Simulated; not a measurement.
# OH2, r2SCAN: a self-consistent calculation at fixed positions

Program: an electronic-structure code (development build), plane waves with its own PAW datasets. The system is an isolated atom, molecule or cluster in a periodic box.

## Input

Lengths are in Å, energies in eV and positions fractional. Keys for the starting density, mixing and convergence are left out.

```yaml
crystal:
  lattice:
    - [10.836941, 0.0, 0.0]
    - [0.0, 10.027711, 0.0]
    - [0.0, 0.0, 10.533398]
  atoms:
    - { symbol: O, position: [0.517785862, 0.477373674, 0.464924116] }
    - { symbol: H, position: [0.558273406, 0.522626326, 0.545544085] }
    - { symbol: H, position: [0.441726594, 0.502993612, 0.454455915] }
kpoints:
  mp_grid: { grid: [1, 1, 1], shift: [0.0, 0.0, 0.0] }
magnetization:
  spin_polarized: false
scf:
  occupations: { method: cold, width: 0.0353 }
  lower_state_search: "off"
hamiltonian:
  pseudopotentials: { kind: paw }
  xc: r2scan
basis:
  ecutwfc: 500
```

## Result

- Free energy: -599.8690 eV per cell, -199.9563 eV per atom (its zero depends on the PAW datasets)
- Energy extrapolated to zero smearing: -599.8690 eV per cell
- Valence electrons: 8
- k-points at the start of the run: 1
- Spin: not polarised

Electrons near each atom are the smooth valence density's integral over a sphere (radii in Å: O 0.95, H 0.66). The spheres may overlap, only waves up to 11 Å⁻¹ are summed, and the values aren't ionic charges.

| Atom | Electrons |
|---|---|
| O 1 | 6.00 |
| H 2 | 0.84 |
| H 3 | 1.34 |

Long-wave Fourier components of the smooth valence density, as its integral over the cell times exp(-iG·r), in electrons:

| h k l | d, Å | Re | Im |
|---|---|---|---|
| 1 0 0 | 10.837 | -7.65 | 0.73 |
| 0 0 1 | 10.533 | -7.54 | -1.41 |
| 0 1 0 | 10.028 | -7.63 | -0.81 |
| 1 0 1 | 7.553 | 7.28 | 0.67 |
| 1 0 -1 | 7.553 | 7.15 | -2.04 |
| 1 1 0 | 7.360 | 7.37 | 0.09 |
| 1 -1 0 | 7.360 | 7.23 | -1.47 |
| 0 1 1 | 7.263 | 7.00 | 2.11 |
| 0 1 -1 | 7.263 | 7.39 | -0.58 |
| 1 1 1 | 6.033 | -6.83 | -1.42 |
| 1 1 -1 | 6.033 | -7.09 | 1.23 |
| 1 -1 1 | 6.033 | -7.07 | 0.12 |
| 1 -1 -1 | 6.033 | -6.58 | 2.66 |
| 2 0 0 | 5.418 | 6.70 | -1.32 |

This state isn't known to be the ground state.
